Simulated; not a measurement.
# Li2Br4Rb2, PBE: a self-consistent calculation at fixed positions

Program: an electronic-structure code (development build), plane waves with its own PAW datasets. The cell is strained, with displaced atoms. It was generated, and needn't be a real material.

## Input

Lengths are in Å, energies in eV and positions fractional. Keys for the starting density, mixing and convergence are left out.

```yaml
crystal:
  lattice:
    - [-0.050213, 4.262418, -0.007721]
    - [7.339452, -2.218196, -0.042475]
    - [0.046912, 0.013542, -7.374287]
  atoms:
    - { symbol: Li, position: [0.092936, 0.216506, 0.253077] }
    - { symbol: Li, position: [0.881719, 0.788944, 0.757605] }
    - { symbol: Br, position: [0.998105, 0.984002, 0.015146] }
    - { symbol: Br, position: [0.014206, 0.012118, 0.486118] }
    - { symbol: Br, position: [0.279682, 0.596073, 0.741395] }
    - { symbol: Br, position: [0.692153, 0.398622, 0.253897] }
    - { symbol: Rb, position: [0.613585, 0.233823, 0.755901] }
    - { symbol: Rb, position: [0.380283, 0.759438, 0.235931] }
kpoints:
  mp_grid: { grid: [5, 3, 3], shift: [0.0, 0.5, 0.5] }
magnetization:
  spin_polarized: false
scf:
  occupations: { method: fermi_dirac }
  lower_state_search: "off"
hamiltonian:
  pseudopotentials: { kind: paw }
  xc: pbe
basis:
  ecutwfc: 420
```

## Result

- Free energy: -18089.6586 eV per cell, -2261.2073 eV per atom (its zero depends on the PAW datasets)
- Energy extrapolated to zero smearing: -18089.6586 eV per cell
- Valence electrons: 52
- k-points at the start of the run: 23
- Spin: not polarised

Electrons near each atom are the smooth valence density's integral over a sphere (radii in Å: Li 1.40, Br 1.40, Rb 1.40). The spheres may overlap, only waves up to 11 Å⁻¹ are summed, and the values aren't ionic charges.

| Atom | Electrons |
|---|---|
| Li 1 | 2.99 |
| Li 2 | 2.79 |
| Br 3 | 6.19 |
| Br 4 | 6.18 |
| Br 5 | 6.12 |
| Br 6 | 6.13 |
| Rb 7 | 7.47 |
| Rb 8 | 7.49 |

Long-wave Fourier components of the smooth valence density, as its integral over the cell times exp(-iG·r), in electrons:

| h k l | d, Å | Re | Im |
|---|---|---|---|
| 0 0 1 | 7.374 | 0.52 | -1.13 |
| 0 1 0 | 7.312 | 4.61 | -0.01 |
| 0 1 1 | 5.226 | 2.81 | 0.65 |
| 0 1 -1 | 5.159 | -2.01 | 2.06 |
| 1 -1 0 | 4.118 | 0.88 | -0.34 |
| 1 0 0 | 4.066 | 1.33 | -0.46 |
| 0 0 2 | 3.687 | -14.4 | -0.53 |
| 0 2 0 | 3.656 | -3.48 | -0.06 |
| 1 -1 1 | 3.595 | 1.87 | -1.30 |
| 1 -1 -1 | 3.595 | -2.52 | 0.70 |
| 1 0 1 | 3.571 | -2.24 | 0.04 |
| 1 0 -1 | 3.549 | 1.55 | 0.78 |
| 0 1 2 | 3.309 | 12.2 | 0.43 |
| 0 2 1 | 3.292 | 5.53 | 1.11 |

This state isn't known to be the ground state.
